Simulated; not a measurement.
# Sn4Pd4Ce4, PBE: a self-consistent calculation at fixed positions

Program: an electronic-structure code (development build), plane waves with its own PAW datasets. The cell is a known structure type with other elements put in, then strained and with its atoms displaced. It was generated, and needn't be a real material.

## Input

Lengths are in Å, energies in eV and positions fractional. Keys for the starting density, mixing and convergence are left out.

```yaml
crystal:
  lattice:
    - [7.655621, 0.118236, -0.052552]
    - [0.074832, 4.836132, -0.002473]
    - [-0.057, -0.004238, 8.19556]
  atoms:
    - { symbol: Sn, position: [0.305836, 0.247789, 0.410319] }
    - { symbol: Sn, position: [0.169692, 0.755467, 0.925946] }
    - { symbol: Sn, position: [0.810264, 0.24136, 0.085279] }
    - { symbol: Sn, position: [0.715022, 0.729852, 0.604201] }
    - { symbol: Pd, position: [0.188292, 0.269747, 0.068326] }
    - { symbol: Pd, position: [0.300171, 0.764544, 0.582966] }
    - { symbol: Pd, position: [0.688532, 0.263427, 0.414141] }
    - { symbol: Pd, position: [0.779748, 0.772142, 0.886333] }
    - { symbol: Ce, position: [0.991708, 0.240147, 0.697246] }
    - { symbol: Ce, position: [0.514276, 0.754061, 0.20048] }
    - { symbol: Ce, position: [0.512566, 0.231326, 0.805742] }
    - { symbol: Ce, position: [0.020357, 0.764946, 0.311788] }
kpoints:
  mp_grid: { grid: [3, 4, 3], shift: [0.5, 0.5, 0.5] }
magnetization:
  spin_polarized: false
scf:
  occupations: { method: fermi_dirac }
  lower_state_search: "off"
hamiltonian:
  pseudopotentials: { kind: paw }
  xc: pbe
basis:
  ecutwfc: 420
```

## Result

- Free energy: -78299.3999 eV per cell, -6524.9500 eV per atom (its zero depends on the PAW datasets)
- Energy extrapolated to zero smearing: -78298.9107 eV per cell
- Valence electrons: 176
- k-points at the start of the run: 18
- Spin: not polarised

Electrons near each atom are the smooth valence density's integral over a sphere (radii in Å: Sn 1.40, Pd 1.40, Ce 1.40). The spheres may overlap, only waves up to 11 Å⁻¹ are summed, and the values aren't ionic charges.

| Atom | Electrons |
|---|---|
| Sn 1 | 12.33 |
| Sn 2 | 12.33 |
| Sn 3 | 12.32 |
| Sn 4 | 12.49 |
| Pd 5 | 17.27 |
| Pd 6 | 17.20 |
| Pd 7 | 17.21 |
| Pd 8 | 17.42 |
| Ce 9 | 9.27 |
| Ce 10 | 9.24 |
| Ce 11 | 9.26 |
| Ce 12 | 9.26 |

Long-wave Fourier components of the smooth valence density, as its integral over the cell times exp(-iG·r), in electrons:

| h k l | d, Å | Re | Im |
|---|---|---|---|
| 0 0 1 | 8.195 | -0.14 | 4.02 |
| 1 0 0 | 7.652 | 1.63 | 2.63 |
| 1 0 -1 | 5.632 | 24.7 | -1.26 |
| 1 0 1 | 5.555 | 14.0 | 1.41 |
| 0 1 0 | 4.834 | 2.46 | -0.15 |
| 0 1 -1 | 4.165 | 26.5 | -4.74 |
| 0 1 1 | 4.163 | -23.6 | 0.71 |
| 1 1 0 | 4.145 | 0.27 | 0.66 |
| 0 0 2 | 4.098 | 21.9 | 3.17 |
| 1 -1 0 | 4.031 | 0.62 | -0.55 |
| 2 0 0 | 3.826 | -47.0 | -8.66 |
| 1 1 -1 | 3.711 | -14.2 | 7.37 |
| 1 1 1 | 3.687 | -13.5 | -2.62 |
| 1 0 -2 | 3.633 | 14.1 | -6.96 |

This state isn't known to be the ground state.
